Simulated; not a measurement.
# In4Ni8Cd2, a composed functional: a self-consistent calculation at fixed positions

Program: an electronic-structure code (development build), plane waves with its own PAW datasets. The cell is a known structure type with other elements put in, at an estimated volume. It was generated, and needn't be a real material.

## Input

Lengths are in Å, energies in eV and positions fractional. Keys for the starting density, mixing and convergence are left out.

```yaml
crystal:
  lattice:
    - [0.0, 4.70234, 4.70234]
    - [4.70234, 0.0, 4.70234]
    - [4.70234, 4.70234, 0.0]
  atoms:
    - { symbol: In, position: [0.625, 0.625, 0.625] }
    - { symbol: In, position: [0.125, 0.625, 0.625] }
    - { symbol: In, position: [0.625, 0.625, 0.125] }
    - { symbol: In, position: [0.625, 0.125, 0.625] }
    - { symbol: Ni, position: [0.865, 0.865, 0.865] }
    - { symbol: Ni, position: [0.845, 0.385, 0.385] }
    - { symbol: Ni, position: [0.865, 0.865, 0.405] }
    - { symbol: Ni, position: [0.385, 0.845, 0.385] }
    - { symbol: Ni, position: [0.405, 0.865, 0.865] }
    - { symbol: Ni, position: [0.385, 0.385, 0.385] }
    - { symbol: Ni, position: [0.865, 0.405, 0.865] }
    - { symbol: Ni, position: [0.385, 0.385, 0.845] }
    - { symbol: Cd, position: [0.0, 0.0, 0.0] }
    - { symbol: Cd, position: [0.25, 0.25, 0.25] }
kpoints:
  mp_grid: { grid: [4, 4, 4], shift: [0.0, 0.0, 0.0] }
magnetization:
  spin_polarized: false
scf:
  occupations: { method: cold, width: 0.039 }
  lower_state_search: "off"
hamiltonian:
  pseudopotentials: { kind: paw }
  xc: { exchange: { slater: 0.74, pbe: 0.26 }, correlation: pbesol }
basis:
  ecutwfc: 420
```

## Result

- Free energy: -84260.3941 eV per cell, -6018.5996 eV per atom (its zero depends on the PAW datasets)
- Energy extrapolated to zero smearing: -84260.3935 eV per cell
- Valence electrons: 236
- k-points at the start of the run: 8
- Spin: not polarised

Electrons near each atom are the smooth valence density's integral over a sphere (radii in Å: In 1.40, Ni 1.38, Cd 1.40). The spheres may overlap, only waves up to 11 Å⁻¹ are summed, and the values aren't ionic charges.

| Atom | Electrons |
|---|---|
| In 1 | 12.39 |
| In 2 | 12.39 |
| In 3 | 12.39 |
| In 4 | 12.39 |
| Ni 5 | 18.20 |
| Ni 6 | 18.20 |
| Ni 7 | 18.20 |
| Ni 8 | 18.20 |
| Ni 9 | 18.20 |
| Ni 10 | 18.20 |
| Ni 11 | 18.20 |
| Ni 12 | 18.20 |
| Cd 13 | 19.46 |
| Cd 14 | 19.46 |

Long-wave Fourier components of the smooth valence density, as its integral over the cell times exp(-iG·r), in electrons:

| h k l | d, Å | Re | Im |
|---|---|---|---|
| 0 0 1 | 5.430 | -6.47 | 6.47 |
| 0 1 0 | 5.430 | -6.47 | 6.47 |
| 1 0 0 | 5.430 | -6.47 | 6.47 |
| 1 1 1 | 5.430 | -6.47 | -6.47 |
| 0 1 -1 | 3.325 | 30.4 | 0.00 |
| 1 0 -1 | 3.325 | 30.4 | 0.00 |
| 1 1 2 | 3.325 | 30.4 | 0.00 |
| 1 2 1 | 3.325 | 30.4 | 0.00 |
| 1 -1 0 | 3.325 | 30.4 | 0.00 |
| 2 1 1 | 3.325 | 30.4 | 0.00 |
| 0 1 2 | 2.836 | 20.5 | 20.5 |
| 0 2 1 | 2.836 | 20.5 | 20.5 |
| 1 0 2 | 2.836 | 20.5 | 20.5 |
| 1 1 -1 | 2.836 | 20.5 | -20.5 |

This state isn't known to be the ground state.
